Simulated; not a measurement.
# O6W2, r2SCAN: a self-consistent calculation at fixed positions

Program: an electronic-structure code (development build), plane waves with its own PAW datasets. The cell is strained, with displaced atoms. It was generated, and needn't be a real material.

## Input

Lengths are in Å, energies in eV and positions fractional. Keys for the starting density, mixing and convergence are left out.

```yaml
crystal:
  lattice:
    - [5.71586077, -0.0290105, 0.05206491]
    - [-0.0290105, 5.59334017, -0.02280125]
    - [0.03508152, -0.01536356, 3.79784499]
  atoms:
    - { symbol: O, position: [0.25445312, 0.2724931, 0.45963645] }
    - { symbol: O, position: [0.75934173, 0.73591455, 0.52087996] }
    - { symbol: W, position: [0.24386245, 0.24982547, 0.91804675], spin: 1.0 }
    - { symbol: W, position: [0.72617066, 0.768131, 0.06015627], spin: 1.0 }
    - { symbol: O, position: [0.98555472, 0.00644658, 0.98461762] }
    - { symbol: O, position: [0.50369685, 0.99265356, 0.99015984] }
    - { symbol: O, position: [0.50969086, 0.49694147, 0.9724148] }
    - { symbol: O, position: [0.99001111, 0.48752026, 0.98816275] }
kpoints:
  mp_grid: { grid: [3, 3, 5], shift: [0.0, 0.5, 0.0] }
magnetization:
  spin_polarized: true
scf:
  occupations: { method: fermi_dirac }
hamiltonian:
  pseudopotentials: { kind: paw }
  xc: r2scan
basis:
  ecutwfc: 500
```

## Result

- Free energy: -24206.9387 eV per cell, -3025.8673 eV per atom (its zero depends on the PAW datasets)
- Energy extrapolated to zero smearing: -24206.9382 eV per cell
- Valence electrons: 64
- k-points at the start of the run: 23
- Spin: collinear, with every site's spin moment under 0.01 μB

Electrons near each atom are the smooth valence density's integral over a sphere (radii in Å: O 0.95, W 1.40). The spheres may overlap, only waves up to 11 Å⁻¹ are summed, and the values aren't ionic charges.

| Atom | Electrons |
|---|---|
| O 1 | 5.86 |
| O 2 | 5.83 |
| W 3 | 12.92 |
| W 4 | 13.17 |
| O 5 | 5.70 |
| O 6 | 5.78 |
| O 7 | 5.69 |
| O 8 | 5.62 |

Long-wave Fourier components of the smooth valence density, as the integral over the cell of the density times exp(-iG·r), in electrons:

| h k l | d, Å | Re | Im |
|---|---|---|---|
| 1 0 0 | 5.715 | -1.00 | 1.24 |
| 0 1 0 | 5.593 | -0.12 | -0.55 |
| 1 -1 0 | 4.018 | 27.9 | 3.31 |
| 1 1 0 | 3.977 | -28.0 | -0.77 |
| 0 0 1 | 3.797 | 25.8 | 2.52 |
| 1 0 1 | 3.190 | 3.68 | 1.68 |
| 0 1 -1 | 3.153 | -2.85 | 0.47 |
| 1 0 -1 | 3.136 | -5.42 | 0.99 |
| 0 1 1 | 3.130 | 6.57 | -0.77 |
| 2 0 0 | 2.857 | -4.40 | -1.26 |
| 0 2 0 | 2.796 | -4.17 | 2.86 |
| 1 -1 1 | 2.786 | 3.67 | 3.54 |
| 1 1 1 | 2.756 | -2.95 | -1.38 |
| 1 1 -1 | 2.737 | -3.47 | -1.91 |

This state isn't known to be the ground state.
